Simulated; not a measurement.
# Li3Hg3, HSE06: a self-consistent calculation at fixed positions

Program: an electronic-structure code (development build), plane waves with its own PAW datasets. The cell is a known structure type with other elements put in, at an estimated volume. It was generated, and needn't be a real material.

## Input

Lengths are in Å, energies in eV and positions fractional. Keys for the starting density, mixing and convergence are left out.

```yaml
crystal:
  lattice:
    - [5.210433, 0.0, 0.0]
    - [0.0, 3.20487, 0.0]
    - [-1.953096, 0.0, 7.552063]
  atoms:
    - { symbol: Li, position: [0.263, 0.5, 0.336] }
    - { symbol: Li, position: [0.737, 0.5, 0.664] }
    - { symbol: Hg, position: [0.234, 0.0, 0.66] }
    - { symbol: Hg, position: [0.766, 0.0, 0.34] }
    - { symbol: Li, position: [0.5, 0.5, 0.0] }
    - { symbol: Hg, position: [0.0, 0.0, 0.0] }
kpoints:
  mp_grid: { grid: [2, 4, 2], shift: [0, 0, 0] }
magnetization:
  spin_polarized: false
scf:
  occupations: { method: fermi_dirac, width: 0.0201 }
hamiltonian:
  pseudopotentials: { kind: paw }
  xc: hse06
basis:
  ecutwfc: 420
```

## Result

The hybrid ran on the mesh above. Its free energy and density were then corrected to a 4×6×3 mesh, by adding the change that a PBE run showed between the two meshes.

- Free energy: -42066.3838 eV per cell, -7011.0640 eV per atom (its zero depends on the PAW datasets)
- Valence electrons: 69
- k-points at the start of the run: 12
- Spin: not polarised

Electrons near each atom are the smooth valence density's integral over a sphere (radii in Å: Li 1.40, Hg 1.40). The spheres may overlap, only waves up to 11 Å⁻¹ are summed, and the values aren't ionic charges.

| Atom | Electrons |
|---|---|
| Li 1 | 2.53 |
| Li 2 | 2.53 |
| Hg 3 | 18.56 |
| Hg 4 | 18.56 |
| Li 5 | 2.51 |
| Hg 6 | 18.55 |

Long-wave Fourier components of the smooth valence density, as its integral over the cell times exp(-iG·r), in electrons:

| h k l | d, Å | Re | Im |
|---|---|---|---|
| 0 0 1 | 7.552 | -1.39 | 0.00 |
| 1 0 0 | 5.045 | 17.3 | 0.00 |
| 1 0 -1 | 4.784 | -11.1 | 0.00 |
| 1 0 1 | 3.780 | 32.4 | 0.00 |
| 0 0 2 | 3.776 | 2.29 | 0.00 |
| 1 0 -2 | 3.468 | 32.6 | 0.00 |
| 0 1 0 | 3.205 | 34.0 | 0.00 |
| 0 1 1 | 2.950 | -0.83 | 0.00 |
| 0 1 -1 | 2.950 | -0.83 | 0.00 |
| 1 0 2 | 2.714 | -8.63 | 0.00 |
| 1 1 0 | 2.705 | 15.6 | 0.00 |
| 1 -1 0 | 2.705 | 15.6 | 0.00 |
| 1 1 -1 | 2.663 | -10.1 | 0.00 |
| 1 -1 -1 | 2.663 | -10.1 | 0.00 |

This state isn't known to be the ground state.
